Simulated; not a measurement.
# Sb2Be2SrNa, PBE: a self-consistent calculation at fixed positions

Program: an electronic-structure code (development build), plane waves with its own PAW datasets. The cell is a crystal's, with a point defect. It was generated, and needn't be a real material.

## Input

Lengths are in Å, energies in eV and positions fractional. Keys for the starting density, mixing and convergence are left out.

```yaml
crystal:
  lattice:
    - [4.360341, -0.002608, 0.018517]
    - [-2.182429, 3.760149, -0.026407]
    - [0.041646, -0.044534, 9.800341]
  atoms:
    - { symbol: Sb, position: [0.297087, 0.645171, 0.250886] }
    - { symbol: Sb, position: [0.663479, 0.322326, 0.745623] }
    - { symbol: Be, position: [0.336609, 0.676438, 0.759224] }
    - { symbol: Be, position: [0.675788, 0.351047, 0.246062] }
    - { symbol: Sr, position: [0.978945, 0.943194, 0.994306] }
    - { symbol: Na, position: [0.019726, 0.016439, 0.468671] }
kpoints:
  mp_grid: { grid: [5, 5, 2], shift: [0.5, 0.0, 0.0] }
magnetization:
  spin_polarized: false
scf:
  occupations: { method: fermi_dirac }
  lower_state_search: "off"
hamiltonian:
  pseudopotentials: { kind: paw }
  xc: pbe
basis:
  ecutwfc: 420
```

## Result

- Free energy: -18186.6286 eV per cell, -3031.1048 eV per atom (its zero depends on the PAW datasets)
- Energy extrapolated to zero smearing: -18186.5906 eV per cell
- Valence electrons: 53
- k-points at the start of the run: 26
- Spin: not polarised

Electrons near each atom are the smooth valence density's integral over a sphere (radii in Å: Sb 1.40, Be 1.31, Sr 1.40, Na 1.40). The spheres may overlap, only waves up to 11 Å⁻¹ are summed, and the values aren't ionic charges.

| Atom | Electrons |
|---|---|
| Sb 1 | 13.23 |
| Sb 2 | 13.20 |
| Be 3 | 1.66 |
| Be 4 | 1.69 |
| Sr 5 | 8.02 |
| Na 6 | 8.19 |

Long-wave Fourier components of the smooth valence density, as its integral over the cell times exp(-iG·r), in electrons:

| h k l | d, Å | Re | Im |
|---|---|---|---|
| 0 0 1 | 9.800 | 0.32 | -1.36 |
| 0 0 2 | 4.900 | -12.3 | 3.05 |
| 1 -1 0 | 3.774 | 0.10 | -1.76 |
| 1 0 0 | 3.770 | 3.46 | -1.15 |
| 0 1 0 | 3.759 | 0.55 | 0.21 |
| 1 -1 1 | 3.536 | 13.9 | -1.75 |
| 1 0 1 | 3.522 | -18.4 | -2.13 |
| 0 1 -1 | 3.520 | -17.1 | 2.18 |
| 1 0 -1 | 3.515 | 15.7 | 4.87 |
| 1 -1 -1 | 3.507 | -16.8 | 0.00 |
| 0 1 1 | 3.499 | 13.7 | 3.52 |
| 0 0 3 | 3.267 | 0.11 | -3.26 |
| 1 -1 2 | 3.007 | 20.6 | 2.14 |
| 0 1 -2 | 2.995 | 20.7 | -1.12 |

This state isn't known to be the ground state.
